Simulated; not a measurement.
# Fe4Sb4S4, r2SCAN: a self-consistent calculation at fixed positions

Program: an electronic-structure code (development build), plane waves with its own PAW datasets. The cell is a crystal's, with a point defect. It was generated, and needn't be a real material.

## Input

Lengths are in Å, energies in eV and positions fractional. Keys for the starting density, mixing and convergence are left out.

```yaml
crystal:
  lattice:
    - [6.082087, -0.026968, 0.18596]
    - [-0.026565, 5.780612, 0.066]
    - [2.463439, 0.051907, 5.817724]
  atoms:
    - { symbol: Fe, position: [0.685085, 0.04364, 0.278128], spin: 4.0 }
    - { symbol: Fe, position: [0.297017, 0.467509, 0.196895], spin: -4.0 }
    - { symbol: Sb, position: [0.303215, 0.952746, 0.720319] }
    - { symbol: Fe, position: [0.692282, 0.514587, 0.778198], spin: -4.0 }
    - { symbol: Sb, position: [0.112993, 0.166578, 0.151548] }
    - { symbol: Sb, position: [0.89705, 0.718599, 0.351276] }
    - { symbol: Sb, position: [0.771737, 0.852479, 0.882066] }
    - { symbol: Fe, position: [0.148439, 0.361126, 0.624678], spin: -4.0 }
    - { symbol: S, position: [0.630387, 0.145447, 0.658716] }
    - { symbol: S, position: [0.354085, 0.632293, 0.774548] }
    - { symbol: S, position: [0.364691, 0.816092, 0.348538] }
    - { symbol: S, position: [0.687327, 0.333337, 0.165484] }
kpoints:
  mp_grid: { grid: [3, 3, 3], shift: [0.5, 0.5, 0.5] }
magnetization:
  spin_polarized: true
scf:
  occupations: { method: gaussian, width: 0.2218 }
hamiltonian:
  pseudopotentials: { kind: paw }
  xc: r2scan
basis:
  ecutwfc: 500
```

## Result

- Free energy: -47552.6430 eV per cell, -3962.7203 eV per atom (its zero depends on the PAW datasets)
- Energy extrapolated to zero smearing: -47552.5601 eV per cell
- Valence electrons: 148
- k-points at the start of the run: 14
- Spin: collinear
- Total spin moment of the cell: about -6.2 μB

Electrons near each atom are the smooth valence density's integral over a sphere (radii in Å: Fe 1.40, Sb 1.40, S 1.32). The spheres may overlap, only waves up to 11 Å⁻¹ are summed, and the values aren't ionic charges. The spin moments are the program's own, from other spheres that don't overlap.

| Atom | Electrons | Spin moment, μB |
|---|---|---|
| Fe 1 | 17.10 | 0.61 |
| Fe 2 | 16.08 | -2.13 |
| Sb 3 | 14.17 | 0.00 |
| Fe 4 | 16.22 | -1.68 |
| Sb 5 | 13.51 | 0.02 |
| Sb 6 | 13.20 | 0.04 |
| Sb 7 | 13.38 | 0.03 |
| Fe 8 | 15.19 | -3.12 |
| S 9 | 5.75 | 0.00 |
| S 10 | 6.14 | -0.03 |
| S 11 | 5.62 | 0.01 |
| S 12 | 6.05 | 0.03 |

Long-wave Fourier components of the smooth valence density, as the integral over the cell of the density times exp(-iG·r), in electrons:

| h k l | d, Å | Re | Im |
|---|---|---|---|
| 0 1 0 | 5.779 | -1.18 | -1.32 |
| 0 0 1 | 5.739 | -0.84 | -2.50 |
| 1 0 0 | 5.527 | -0.31 | 1.97 |
| 1 0 1 | 5.217 | -4.40 | -1.71 |
| 0 1 1 | 4.119 | -7.67 | -8.16 |
| 1 -1 0 | 4.030 | 14.6 | 14.4 |
| 0 1 -1 | 4.027 | 9.69 | 6.95 |
| 1 1 0 | 3.961 | -18.6 | 7.67 |
| 1 1 1 | 3.881 | 42.4 | -6.53 |
| 1 -1 1 | 3.865 | 34.8 | 2.03 |
| 1 0 -1 | 3.344 | -2.23 | 12.3 |
| 1 0 2 | 3.139 | -27.2 | -6.56 |
| 2 0 1 | 3.035 | -1.61 | -8.77 |
| 1 -1 -1 | 2.924 | -4.18 | 2.10 |

This state isn't known to be the ground state.
